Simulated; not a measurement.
# Hf4Si4Pd4, r2SCAN: a self-consistent calculation at fixed positions

Program: an electronic-structure code (development build), plane waves with its own PAW datasets. The cell is a slab in vacuum. It was generated, and needn't be a real material.

## Input

Lengths are in Å, energies in eV and positions fractional. Keys for the starting density, mixing and convergence are left out.

```yaml
crystal:
  lattice:
    - [7.615957, 0.0, 0.0]
    - [0.014143, -7.590785, 0.0]
    - [0.0, 0.0, 19.97637907]
  atoms:
    - { symbol: Hf, position: [0.190103, 0.120039, 0.4957759] }
    - { symbol: Hf, position: [0.676065, 0.648079, 0.48001684] }
    - { symbol: Hf, position: [0.332362, 0.683434, 0.57449746] }
    - { symbol: Hf, position: [0.817586, 0.269366, 0.55896714] }
    - { symbol: Si, position: [0.609651, 0.250036, 0.44587893] }
    - { symbol: Si, position: [0.140312, 0.423201, 0.52334274] }
    - { symbol: Si, position: [0.869088, 0.88456, 0.52610023] }
    - { symbol: Si, position: [0.379733, 0.794548, 0.43254203] }
    - { symbol: Pd, position: [0.551662, 0.001183, 0.51177925] }
    - { symbol: Pd, position: [0.08614, 0.711041, 0.45169927] }
    - { symbol: Pd, position: [0.940175, 0.359962, 0.42550254] }
    - { symbol: Pd, position: [0.438483, 0.327116, 0.53318812] }
kpoints:
  mp_grid: { grid: [3, 3, 1], shift: [0.0, 0.0, 0.0] }
magnetization:
  spin_polarized: false
scf:
  occupations: { method: fermi_dirac }
  lower_state_search: "off"
hamiltonian:
  pseudopotentials: { kind: paw }
  xc: r2scan
efield:
  axis: 3
  dipole_correction: true
  amplitude: 0.036
basis:
  ecutwfc: 500
```

## Result

- Free energy: -93423.4820 eV per cell, -7785.2902 eV per atom (its zero depends on the PAW datasets)
- Energy extrapolated to zero smearing: -93423.3188 eV per cell
- Valence electrons: 192
- k-points at the start of the run: 5
- Spin: not polarised

Electrons near each atom are the smooth valence density's integral over a sphere (radii in Å: Hf 1.40, Si 1.40, Pd 1.40). The spheres may overlap, only waves up to 11 Å⁻¹ are summed, and the values aren't ionic charges.

| Atom | Electrons |
|---|---|
| Hf 1 | 23.88 |
| Hf 2 | 23.83 |
| Hf 3 | 23.70 |
| Hf 4 | 23.73 |
| Si 5 | 3.42 |
| Si 6 | 3.70 |
| Si 7 | 3.23 |
| Si 8 | 3.24 |
| Pd 9 | 17.47 |
| Pd 10 | 17.29 |
| Pd 11 | 17.21 |
| Pd 12 | 17.62 |

Long-wave Fourier components of the smooth valence density, as its integral over the cell times exp(-iG·r), in electrons:

| h k l | d, Å | Re | Im |
|---|---|---|---|
| 0 0 1 | 19.976 | -181 | 6.84 |
| 0 0 2 | 9.988 | 151 | -12.3 |
| 1 0 0 | 7.616 | -6.04 | -3.57 |
| 0 1 0 | 7.591 | -14.8 | -10.1 |
| 1 0 1 | 7.116 | 11.3 | -10.7 |
| 1 0 -1 | 7.116 | 2.53 | 16.7 |
| 0 1 1 | 7.096 | 14.9 | 11.2 |
| 0 1 -1 | 7.096 | 9.04 | 8.89 |
| 0 0 3 | 6.659 | -110 | 15.2 |
| 1 0 2 | 6.056 | -16.5 | 22.9 |
| 1 0 -2 | 6.056 | -2.01 | -26.1 |
| 0 1 2 | 6.044 | -11.4 | -12.0 |
| 0 1 -2 | 6.044 | 2.70 | -7.45 |
| 1 1 0 | 5.381 | 9.85 | -30.2 |

This state isn't known to be the ground state.
